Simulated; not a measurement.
# Rh4Ge4Ca4, a composed functional: a self-consistent calculation at fixed positions

Program: an electronic-structure code (development build), plane waves with its own PAW datasets. The cell is a known structure type with other elements put in, at an estimated volume. It was generated, and needn't be a real material.

## Input

Lengths are in Å, energies in eV and positions fractional. Keys for the starting density, mixing and convergence are left out.

```yaml
crystal:
  lattice:
    - [6.840371, 0.0, 0.0]
    - [0.0, 4.107981, 0.0]
    - [0.0, 0.0, 7.851393]
  atoms:
    - { symbol: Rh, position: [0.2702, 0.25, 0.3759] }
    - { symbol: Rh, position: [0.2298, 0.75, 0.8759] }
    - { symbol: Rh, position: [0.7702, 0.25, 0.1241] }
    - { symbol: Rh, position: [0.7298, 0.75, 0.6241] }
    - { symbol: Ge, position: [0.1484, 0.25, 0.065] }
    - { symbol: Ge, position: [0.3516, 0.75, 0.565] }
    - { symbol: Ge, position: [0.6484, 0.25, 0.435] }
    - { symbol: Ge, position: [0.8516, 0.75, 0.935] }
    - { symbol: Ca, position: [0.0291, 0.25, 0.6787] }
    - { symbol: Ca, position: [0.4709, 0.75, 0.1787] }
    - { symbol: Ca, position: [0.5291, 0.25, 0.8213] }
    - { symbol: Ca, position: [0.9709, 0.75, 0.3213] }
kpoints:
  mp_grid: { grid: [3, 5, 3], shift: [0.5, 0.5, 0.5] }
magnetization:
  spin_polarized: false
scf:
  occupations: { method: fermi_dirac, width: 0.0359 }
  lower_state_search: "off"
hamiltonian:
  pseudopotentials: { kind: paw }
  xc: { exchange: r2scan, correlation: pbe }
basis:
  ecutwfc: 500
```

## Result

- Free energy: -50162.4501 eV per cell, -4180.2042 eV per atom (its zero depends on the PAW datasets)
- Energy extrapolated to zero smearing: -50162.4396 eV per cell
- Valence electrons: 164
- k-points at the start of the run: 12
- Spin: not polarised

Electrons near each atom are the smooth valence density's integral over a sphere (radii in Å: Rh 1.40, Ge 1.40, Ca 1.40). The spheres may overlap, only waves up to 11 Å⁻¹ are summed, and the values aren't ionic charges.

| Atom | Electrons |
|---|---|
| Rh 1 | 16.46 |
| Rh 2 | 16.46 |
| Rh 3 | 16.46 |
| Rh 4 | 16.46 |
| Ge 5 | 13.07 |
| Ge 6 | 13.07 |
| Ge 7 | 13.07 |
| Ge 8 | 13.07 |
| Ca 9 | 8.63 |
| Ca 10 | 8.63 |
| Ca 11 | 8.63 |
| Ca 12 | 8.63 |

Long-wave Fourier components of the smooth valence density, as its integral over the cell times exp(-iG·r), in electrons:

| h k l | d, Å | Re | Im |
|---|---|---|---|
| 1 0 1 | 5.157 | 18.3 | 0.00 |
| 1 0 -1 | 5.157 | 18.3 | 0.00 |
| 0 0 2 | 3.926 | 13.7 | 0.00 |
| 0 1 1 | 3.640 | -28.4 | 0.00 |
| 0 1 -1 | 3.640 | 28.4 | 0.00 |
| 2 0 0 | 3.420 | -35.2 | 0.00 |
| 1 0 2 | 3.405 | 19.3 | 0.00 |
| 1 0 -2 | 3.405 | -19.3 | 0.00 |
| 1 1 1 | 3.213 | 4.37 | 0.00 |
| 1 1 -1 | 3.213 | 4.37 | 0.00 |
| 1 -1 1 | 3.213 | -4.37 | 0.00 |
| 1 -1 -1 | 3.213 | -4.37 | 0.00 |
| 2 0 1 | 3.136 | 0.32 | 0.00 |
| 2 0 -1 | 3.136 | -0.32 | 0.00 |

This state isn't known to be the ground state.
